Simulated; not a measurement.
# Cr2O2Br2, LDA with spin-orbit coupling: a self-consistent calculation at fixed positions

Program: an electronic-structure code (development build), plane waves with its own PAW datasets. The cell is strained, with displaced atoms. It was generated, and needn't be a real material.

## Input

Lengths are in Å, energies in eV and positions fractional. Keys for the starting density, mixing and convergence are left out.

```yaml
crystal:
  lattice:
    - [3.903427, -0.056502, 0.027156]
    - [-0.047273, 3.269165, 0.048324]
    - [0.058769, 0.124997, 8.48493]
  atoms:
    - { symbol: Cr, position: [0.233632, 0.253905, 0.085473], spin: 3, spin_axis: [0.00693, 0.01473, 0.99987] }
    - { symbol: Cr, position: [0.73855, 0.788544, 0.883084], spin: -3, spin_axis: [0.00693, 0.01473, 0.99987] }
    - { symbol: O, position: [0.22559, 0.705435, 0.95548] }
    - { symbol: O, position: [0.721277, 0.222838, 0.026086] }
    - { symbol: Br, position: [0.228998, 0.787045, 0.330449] }
    - { symbol: Br, position: [0.726259, 0.230545, 0.685804] }
kpoints:
  mp_grid: { grid: [5, 6, 2], shift: [0.5, 0.5, 0.5] }
magnetization:
  noncollinear: true
  spin_orbit: true
scf:
  occupations: { method: fermi_dirac }
hamiltonian:
  pseudopotentials: { kind: paw_fr }
  xc: lda
basis:
  ecutwfc: 420
```

## Result

- Free energy: -13146.8310 eV per cell, -2191.1385 eV per atom (its zero depends on the PAW datasets)
- Energy extrapolated to zero smearing: -13146.8200 eV per cell
- Valence electrons: 54
- k-points at the start of the run: 60
- Spin: spinor wavefunctions
- Total spin moment of the cell: about (0.1, 0.1, -0.2) μB

Electrons near each atom are the smooth valence density's integral over a sphere (radii in Å: Cr 1.40, O 0.95, Br 1.40). The spheres may overlap, only waves up to 11 Å⁻¹ are summed, and the values aren't ionic charges. The spin moments are the program's own, under a smooth weight round each atom that overlaps its neighbours', so an atom can show some of a neighbour's spin and they needn't add up to the total.

| Atom | Electrons | Spin moment (x, y, z), μB |
|---|---|---|
| Cr 1 | 13.84 | 1.06, 2.19, 0.60 |
| Cr 2 | 13.96 | -0.99, -2.07, -0.80 |
| O 3 | 5.71 | 0.04, 0.09, 0.01 |
| O 4 | 5.70 | 0.01, 0.01, -0.02 |
| Br 5 | 6.03 | 0.00, 0.00, 0.00 |
| Br 6 | 6.25 | -0.04, -0.07, -0.03 |

Long-wave Fourier components of the smooth valence density, as its integral over the cell times exp(-iG·r), in electrons:

| h k l | d, Å | Re | Im |
|---|---|---|---|
| 0 0 1 | 8.482 | 26.7 | 2.96 |
| 0 0 2 | 4.241 | 10.1 | 3.04 |
| 1 0 0 | 3.902 | 0.12 | 0.05 |
| 1 0 1 | 3.564 | -16.3 | -2.30 |
| 1 0 -1 | 3.525 | 16.5 | 0.90 |
| 0 1 0 | 3.267 | 2.83 | -0.47 |
| 0 1 1 | 3.080 | -7.02 | -0.88 |
| 0 1 -1 | 3.019 | 8.21 | -2.65 |
| 1 0 2 | 2.892 | -9.02 | -3.73 |
| 1 0 -2 | 2.851 | 9.60 | -3.08 |
| 0 0 3 | 2.827 | 5.86 | -1.33 |
| 0 1 2 | 2.626 | -22.9 | -1.74 |
| 0 1 -2 | 2.552 | 20.9 | -4.83 |
| 1 -1 0 | 2.542 | 4.50 | 3.38 |

This state isn't known to be the ground state.
